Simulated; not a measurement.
# AgLaS2, a composed functional: a self-consistent calculation at fixed positions

Program: an electronic-structure code (development build), plane waves with its own PAW datasets. The cell is a known structure type with other elements put in, then strained and with its atoms displaced. It was generated, and needn't be a real material.

## Input

Lengths are in Å, energies in eV and positions fractional. Keys for the starting density, mixing and convergence are left out.

```yaml
crystal:
  lattice:
    - [1.827284, 3.279692, 0.083192]
    - [-1.908063, 3.32633, -0.045806]
    - [0.274856, -2.160522, 7.141367]
  atoms:
    - { symbol: Ag, position: [0.145633, 0.12495, 0.43286] }
    - { symbol: La, position: [0.005806, 0.977204, 0.984632] }
    - { symbol: S, position: [0.220491, 0.269693, 0.795319] }
    - { symbol: S, position: [0.704702, 0.714657, 0.184425] }
kpoints:
  mp_grid: { grid: [6, 6, 3], shift: [0.0, 0.0, 0.0] }
magnetization:
  spin_polarized: false
scf:
  occupations: { method: fermi_dirac, width: 0.1065 }
  lower_state_search: "off"
hamiltonian:
  pseudopotentials: { kind: paw }
  xc: { exchange: r2scan, correlation: pbe }
basis:
  ecutwfc: 500
```

## Result

- Free energy: -15682.9382 eV per cell, -3920.7346 eV per atom (its zero depends on the PAW datasets)
- Energy extrapolated to zero smearing: -15682.9382 eV per cell
- Valence electrons: 42
- k-points at the start of the run: 56
- Spin: not polarised

Electrons near each atom are the smooth valence density's integral over a sphere (radii in Å: Ag 1.40, La 1.40, S 1.32). The spheres may overlap, only waves up to 11 Å⁻¹ are summed, and the values aren't ionic charges.

| Atom | Electrons |
|---|---|
| Ag 1 | 17.89 |
| La 2 | 8.66 |
| S 3 | 5.70 |
| S 4 | 5.65 |

Long-wave Fourier components of the smooth valence density, as its integral over the cell times exp(-iG·r), in electrons:

| h k l | d, Å | Re | Im |
|---|---|---|---|
| 0 0 1 | 7.141 | -3.46 | -6.04 |
| 0 0 2 | 3.570 | 9.22 | 10.9 |
| 1 1 -1 | 3.257 | 10.9 | 11.3 |
| 0 1 0 | 3.218 | 12.8 | -8.79 |
| 1 0 0 | 3.207 | 12.3 | -10.8 |
| 0 1 -1 | 3.187 | -6.08 | 12.6 |
| 1 1 0 | 3.167 | -2.79 | -14.2 |
| 1 0 -1 | 3.022 | -3.99 | 10.9 |
| 1 0 1 | 2.838 | -2.71 | 7.29 |
| 1 1 -2 | 2.795 | -2.23 | -6.36 |
| 0 1 1 | 2.733 | -3.87 | 5.39 |
| 0 1 -2 | 2.677 | 0.38 | -11.5 |
| 1 1 1 | 2.632 | -2.37 | 10.8 |
| 1 0 -2 | 2.492 | -1.57 | -11.6 |

This state isn't known to be the ground state.
